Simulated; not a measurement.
# F6KRb2Tl, PBE: a self-consistent calculation at fixed positions

Program: an electronic-structure code (development build), plane waves with its own PAW datasets. The cell is a known structure type with other elements put in, at an estimated volume. It was generated, and needn't be a real material.

## Input

Lengths are in Å, energies in eV and positions fractional. Keys for the starting density, mixing and convergence are left out.

```yaml
crystal:
  lattice:
    - [0.0, 4.666146, 4.666146]
    - [4.666146, 0.0, 4.666146]
    - [4.666146, 4.666146, 0.0]
  atoms:
    - { symbol: F, position: [0.765, 0.235, 0.235] }
    - { symbol: F, position: [0.235, 0.765, 0.235] }
    - { symbol: F, position: [0.235, 0.765, 0.765] }
    - { symbol: F, position: [0.765, 0.235, 0.765] }
    - { symbol: F, position: [0.235, 0.235, 0.765] }
    - { symbol: F, position: [0.765, 0.765, 0.235] }
    - { symbol: K, position: [0.5, 0.5, 0.5] }
    - { symbol: Rb, position: [0.25, 0.25, 0.25] }
    - { symbol: Rb, position: [0.75, 0.75, 0.75] }
    - { symbol: Tl, position: [0.0, 0.0, 0.0] }
kpoints:
  mp_grid: { grid: [4, 4, 4], shift: [0.0, 0.0, 0.0] }
magnetization:
  spin_polarized: false
scf:
  occupations: { method: fermi_dirac, width: 0.0322 }
  lower_state_search: "off"
hamiltonian:
  pseudopotentials: { kind: paw }
  xc: pbe
basis:
  ecutwfc: 420
```

## Result

- Free energy: -24374.3727 eV per cell, -2437.4373 eV per atom (its zero depends on the PAW datasets)
- Energy extrapolated to zero smearing: -24374.3727 eV per cell
- Valence electrons: 82
- k-points at the start of the run: 8
- Spin: not polarised

Electrons near each atom are the smooth valence density's integral over a sphere (radii in Å: F 0.96, K 1.40, Rb 1.40, Tl 1.40). The spheres may overlap, only waves up to 11 Å⁻¹ are summed, and the values aren't ionic charges.

| Atom | Electrons |
|---|---|
| F 1 | 6.67 |
| F 2 | 6.67 |
| F 3 | 6.67 |
| F 4 | 6.67 |
| F 5 | 6.67 |
| F 6 | 6.67 |
| K 7 | 7.95 |
| Rb 8 | 7.42 |
| Rb 9 | 7.42 |
| Tl 10 | 11.24 |

Long-wave Fourier components of the smooth valence density, as its integral over the cell times exp(-iG·r), in electrons:

| h k l | d, Å | Re | Im |
|---|---|---|---|
| 0 0 1 | 5.388 | 6.67 | 0.00 |
| 0 1 0 | 5.388 | 6.67 | 0.00 |
| 1 0 0 | 5.388 | 6.67 | 0.00 |
| 1 1 1 | 5.388 | 6.67 | 0.00 |
| 0 1 1 | 4.666 | 17.1 | 0.00 |
| 1 0 1 | 4.666 | 17.1 | 0.00 |
| 1 1 0 | 4.666 | 17.1 | 0.00 |
| 0 1 -1 | 3.300 | 11.1 | 0.00 |
| 1 0 -1 | 3.300 | 11.1 | 0.00 |
| 1 1 2 | 3.300 | 11.1 | 0.00 |
| 1 2 1 | 3.300 | 11.1 | 0.00 |
| 1 -1 0 | 3.300 | 11.1 | 0.00 |
| 2 1 1 | 3.300 | 11.1 | 0.00 |
| 0 1 2 | 2.814 | 0.67 | 0.00 |

This state isn't known to be the ground state.
